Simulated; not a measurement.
# BaSrBr2F2, PBE: a self-consistent calculation at fixed positions

Program: an electronic-structure code (development build), plane waves with its own PAW datasets. The cell is a crystal's, with a point defect. It was generated, and needn't be a real material.

## Input

Lengths are in Å, energies in eV and positions fractional. Keys for the starting density, mixing and convergence are left out.

```yaml
crystal:
  lattice:
    - [4.501415, -0.004007, -0.004739]
    - [-0.004007, 4.509609, -0.005842]
    - [-0.007823, -0.009642, 7.432919]
  atoms:
    - { symbol: Ba, position: [0.224454, 0.260028, 0.189181] }
    - { symbol: Sr, position: [0.766463, 0.740531, 0.805748] }
    - { symbol: Br, position: [0.231222, 0.257033, 0.638444] }
    - { symbol: Br, position: [0.74678, 0.739057, 0.34171] }
    - { symbol: F, position: [0.765651, 0.284167, 0.017807] }
    - { symbol: F, position: [0.232438, 0.743259, 0.99221] }
kpoints:
  mp_grid: { grid: [4, 4, 3], shift: [0.5, 0.5, 0.0] }
magnetization:
  spin_polarized: false
scf:
  occupations: { method: fermi_dirac }
hamiltonian:
  pseudopotentials: { kind: paw }
  xc: pbe
total_charge: 2
basis:
  ecutwfc: 420
```

## Result

- Free energy: -16696.8829 eV per cell, -2782.8138 eV per atom (its zero depends on the PAW datasets)
- Energy extrapolated to zero smearing: -16696.7174 eV per cell
- Valence electrons: 46
- k-points at the start of the run: 24
- Spin: not polarised

Electrons near each atom are the smooth valence density's integral over a sphere (radii in Å: Ba 1.40, Sr 1.40, Br 1.40, F 0.96). The spheres may overlap, only waves up to 11 Å⁻¹ are summed, and the values aren't ionic charges.

| Atom | Electrons |
|---|---|
| Ba 1 | 7.29 |
| Sr 2 | 7.85 |
| Br 3 | 5.71 |
| Br 4 | 5.70 |
| F 5 | 6.62 |
| F 6 | 6.61 |

Long-wave Fourier components of the smooth valence density, as its integral over the cell times exp(-iG·r), in electrons:

| h k l | d, Å | Re | Im |
|---|---|---|---|
| 0 0 1 | 7.433 | 12.3 | -0.49 |
| 0 1 0 | 4.510 | -2.94 | 0.83 |
| 1 0 0 | 4.501 | 3.42 | 0.76 |
| 0 1 -1 | 3.860 | 3.24 | 0.57 |
| 1 0 -1 | 3.854 | 4.29 | 0.30 |
| 0 1 1 | 3.851 | -6.31 | 0.93 |
| 1 0 1 | 3.847 | -1.23 | 0.78 |
| 0 0 2 | 3.716 | 1.97 | -0.61 |
| 1 -1 0 | 3.189 | 3.39 | -0.67 |
| 1 1 0 | 3.183 | -3.82 | -1.54 |
| 1 -1 1 | 2.931 | -10.3 | 0.12 |
| 1 -1 -1 | 2.930 | -12.0 | -2.49 |
| 1 1 -1 | 2.929 | 11.6 | 0.67 |
| 1 1 1 | 2.922 | 10.1 | -1.94 |

This state isn't known to be the ground state.
